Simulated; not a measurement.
# SbB2Ru3, BLYP: a self-consistent calculation at fixed positions

Program: an electronic-structure code (development build), plane waves with its own PAW datasets. The cell is a known structure type with other elements put in, then strained and with its atoms displaced. It was generated, and needn't be a real material.

## Input

Lengths are in Å, energies in eV and positions fractional. Keys for the starting density, mixing and convergence are left out.

```yaml
crystal:
  lattice:
    - [5.603516, 0.003028, -0.000266]
    - [-2.799136, 4.848197, 0.003327]
    - [-0.000147, 0.002038, 3.096188]
  atoms:
    - { symbol: Sb, position: [0.004912, 0.003285, 0.981803] }
    - { symbol: B, position: [0.329034, 0.665044, 0.003063] }
    - { symbol: B, position: [0.677997, 0.343856, 0.991867] }
    - { symbol: Ru, position: [0.481742, 0.981907, 0.475187] }
    - { symbol: Ru, position: [0.506538, 0.514884, 0.500192] }
    - { symbol: Ru, position: [0.996075, 0.496337, 0.498445] }
kpoints:
  mp_grid: { grid: [4, 4, 6], shift: [0.5, 0.0, 0.0] }
magnetization:
  spin_polarized: false
scf:
  occupations: { method: gaussian, width: 0.0247 }
  lower_state_search: "off"
hamiltonian:
  pseudopotentials: { kind: paw }
  xc: blyp
basis:
  ecutwfc: 420
```

## Result

- Free energy: -24489.9207 eV per cell, -4081.6535 eV per atom (its zero depends on the PAW datasets)
- Energy extrapolated to zero smearing: -24489.9197 eV per cell
- Valence electrons: 69
- k-points at the start of the run: 48
- Spin: not polarised

Electrons near each atom are the smooth valence density's integral over a sphere (radii in Å: Sb 1.40, B 1.15, Ru 1.40). The spheres may overlap, only waves up to 11 Å⁻¹ are summed, and the values aren't ionic charges.

| Atom | Electrons |
|---|---|
| Sb 1 | 12.93 |
| B 2 | 3.09 |
| B 3 | 2.93 |
| Ru 4 | 15.33 |
| Ru 5 | 15.33 |
| Ru 6 | 15.38 |

Long-wave Fourier components of the smooth valence density, as its integral over the cell times exp(-iG·r), in electrons:

| h k l | d, Å | Re | Im |
|---|---|---|---|
| 1 0 0 | 4.854 | -3.15 | -0.96 |
| 1 -1 0 | 4.850 | -3.48 | 0.53 |
| 0 1 0 | 4.850 | -3.59 | 2.24 |
| 0 0 1 | 3.096 | -17.8 | -0.56 |
| 2 -1 0 | 2.802 | 1.59 | 0.30 |
| 1 1 0 | 2.802 | 1.81 | -4.31 |
| 1 -2 0 | 2.799 | 1.80 | -0.30 |
| 0 1 1 | 2.611 | 15.3 | -2.03 |
| 1 0 1 | 2.611 | 14.8 | 2.26 |
| 1 -1 -1 | 2.611 | 14.9 | -2.78 |
| 1 0 -1 | 2.610 | 15.2 | -1.92 |
| 1 -1 1 | 2.609 | 15.0 | 1.79 |
| 0 1 -1 | 2.608 | 14.8 | -1.29 |
| 2 0 0 | 2.427 | 29.0 | 1.15 |

This state isn't known to be the ground state.
